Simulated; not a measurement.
# Pr2Zn2, PBE +U: a self-consistent calculation at fixed positions

Program: an electronic-structure code (development build), plane waves with its own PAW datasets. The cell matches entry 1537619 of the Crystallography Open Database, at 1.010 times its volume per atom.

## Input

Lengths are in Å, energies in eV and positions fractional. Keys for the starting density, mixing and convergence are left out.

```yaml
crystal:
  lattice:
    - [7.40753835, 0.0, 0.0]
    - [0.0, 3.70376917, 0.0]
    - [0.0, 0.0, 3.70376917]
  atoms:
    - { symbol: Pr, position: [0.0, 0.0, 0.0], spin: 2.0 }
    - { symbol: Pr, position: [0.5, 0.0, 0.0], spin: 2.0 }
    - { symbol: Zn, position: [0.25, 0.5, 0.5] }
    - { symbol: Zn, position: [0.75, 0.5, 0.5] }
kpoints:
  mp_grid: { grid: [3, 5, 5], shift: [0.5, 0.5, 0.5] }
magnetization:
  spin_polarized: true
scf:
  occupations: { method: fermi_dirac }
hamiltonian:
  pseudopotentials: { kind: paw }
  xc: pbe
  hubbard:
    projectors: all-electron-ortho-atomic
    sites: [{ species: Pr, l: f, u_eff: 5.83 }]
basis:
  ecutwfc: 420
```

## Result

- Free energy: -20507.0863 eV per cell, -5126.7716 eV per atom (its zero depends on the PAW datasets)
- Energy extrapolated to zero smearing: -20507.0270 eV per cell
- Valence electrons: 50
- k-points at the start of the run: 38 (the crystal's symmetry wasn't imposed)
- Spin: collinear
- Total spin moment of the cell: about 5.1 μB

Electrons near each atom are the smooth valence density's integral over a sphere (radii in Å: Pr 1.40, Zn 1.40). The spheres may overlap, only waves up to 11 Å⁻¹ are summed, and the values aren't ionic charges. The spin moments are the program's own, from other spheres that don't overlap.

| Atom | Electrons | Spin moment, μB |
|---|---|---|
| Pr 1 | 10.42 | 2.22 |
| Pr 2 | 10.42 | 2.22 |
| Zn 3 | 11.24 | 0.04 |
| Zn 4 | 11.24 | 0.04 |

Long-wave Fourier components of the smooth valence density, as its integral over the cell times exp(-iG·r), in electrons:

| h k l | d, Å | Re | Im |
|---|---|---|---|
| 2 0 0 | 3.704 | -4.41 | 0.00 |
| 0 0 1 | 3.704 | -4.42 | 0.00 |
| 0 1 0 | 3.704 | -4.43 | 0.00 |
| 2 0 1 | 2.619 | 24.4 | 0.00 |
| 2 0 -1 | 2.619 | 24.4 | 0.00 |
| 2 1 0 | 2.619 | 24.4 | 0.00 |
| 2 -1 0 | 2.619 | 24.4 | 0.00 |
| 0 1 1 | 2.619 | 24.4 | 0.00 |
| 0 1 -1 | 2.619 | 24.4 | 0.00 |
| 2 1 1 | 2.138 | -7.44 | 0.00 |
| 2 1 -1 | 2.138 | -7.45 | 0.00 |
| 2 -1 1 | 2.138 | -7.45 | 0.00 |
| 2 -1 -1 | 2.138 | -7.44 | 0.00 |
| 4 0 0 | 1.852 | 15.8 | 0.00 |

This state isn't known to be the ground state. An open f shell has many self-consistent states, and a run often ends in a higher one.
